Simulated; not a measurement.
# W8Ca4, a composed functional: a self-consistent calculation at fixed positions

Program: an electronic-structure code (development build), plane waves with its own PAW datasets. The cell is a known structure type with other elements put in, at an estimated volume. It was generated, and needn't be a real material.

## Input

Lengths are in Å, energies in eV and positions fractional. Keys for the starting density, mixing and convergence are left out.

```yaml
crystal:
  lattice:
    - [6.754015, 0.0, 0.0]
    - [0.0, 4.082047, 0.0]
    - [0.0, 0.0, 7.724086]
  atoms:
    - { symbol: W, position: [0.3573, 0.25, 0.4269] }
    - { symbol: W, position: [0.1427, 0.75, 0.9269] }
    - { symbol: W, position: [0.8573, 0.25, 0.0731] }
    - { symbol: W, position: [0.6427, 0.75, 0.5731] }
    - { symbol: Ca, position: [0.2378, 0.25, 0.1071] }
    - { symbol: Ca, position: [0.2622, 0.75, 0.6071] }
    - { symbol: Ca, position: [0.7378, 0.25, 0.3929] }
    - { symbol: Ca, position: [0.7622, 0.75, 0.8929] }
    - { symbol: W, position: [0.9737, 0.25, 0.6766] }
    - { symbol: W, position: [0.5263, 0.75, 0.1766] }
    - { symbol: W, position: [0.4737, 0.25, 0.8234] }
    - { symbol: W, position: [0.0263, 0.75, 0.3234] }
kpoints:
  mp_grid: { grid: [3, 5, 3], shift: [0.0, 0.5, 0.5] }
magnetization:
  spin_polarized: false
scf:
  occupations: { method: fermi_dirac }
  lower_state_search: "off"
hamiltonian:
  pseudopotentials: { kind: paw }
  xc: { exchange: r2scan, correlation: pbe }
basis:
  ecutwfc: 500
```

## Result

- Free energy: -90418.4927 eV per cell, -7534.8744 eV per atom (its zero depends on the PAW datasets)
- Energy extrapolated to zero smearing: -90418.2670 eV per cell
- Valence electrons: 152
- k-points at the start of the run: 12
- Spin: not polarised

Electrons near each atom are the smooth valence density's integral over a sphere (radii in Å: W 1.40, Ca 1.40). The spheres may overlap, only waves up to 11 Å⁻¹ are summed, and the values aren't ionic charges.

| Atom | Electrons |
|---|---|
| W 1 | 12.49 |
| W 2 | 12.49 |
| W 3 | 12.49 |
| W 4 | 12.49 |
| Ca 5 | 9.38 |
| Ca 6 | 9.38 |
| Ca 7 | 9.38 |
| Ca 8 | 9.38 |
| W 9 | 12.17 |
| W 10 | 12.17 |
| W 11 | 12.17 |
| W 12 | 12.17 |

Long-wave Fourier components of the smooth valence density, as its integral over the cell times exp(-iG·r), in electrons:

| h k l | d, Å | Re | Im |
|---|---|---|---|
| 1 0 1 | 5.084 | 7.26 | 0.00 |
| 1 0 -1 | 5.084 | 7.26 | 0.00 |
| 0 0 2 | 3.862 | 6.12 | 0.00 |
| 0 1 1 | 3.609 | -0.43 | 0.00 |
| 0 1 -1 | 3.609 | 0.43 | 0.00 |
| 2 0 0 | 3.377 | -0.70 | 0.00 |
| 1 0 2 | 3.353 | 0.53 | 0.00 |
| 1 0 -2 | 3.353 | -0.53 | 0.00 |
| 1 1 1 | 3.183 | 1.27 | 0.00 |
| 1 1 -1 | 3.183 | 1.27 | 0.00 |
| 1 -1 1 | 3.183 | -1.27 | 0.00 |
| 1 -1 -1 | 3.183 | -1.27 | 0.00 |
| 2 0 1 | 3.094 | 2.16 | 0.00 |
| 2 0 -1 | 3.094 | -2.16 | 0.00 |

This state isn't known to be the ground state.
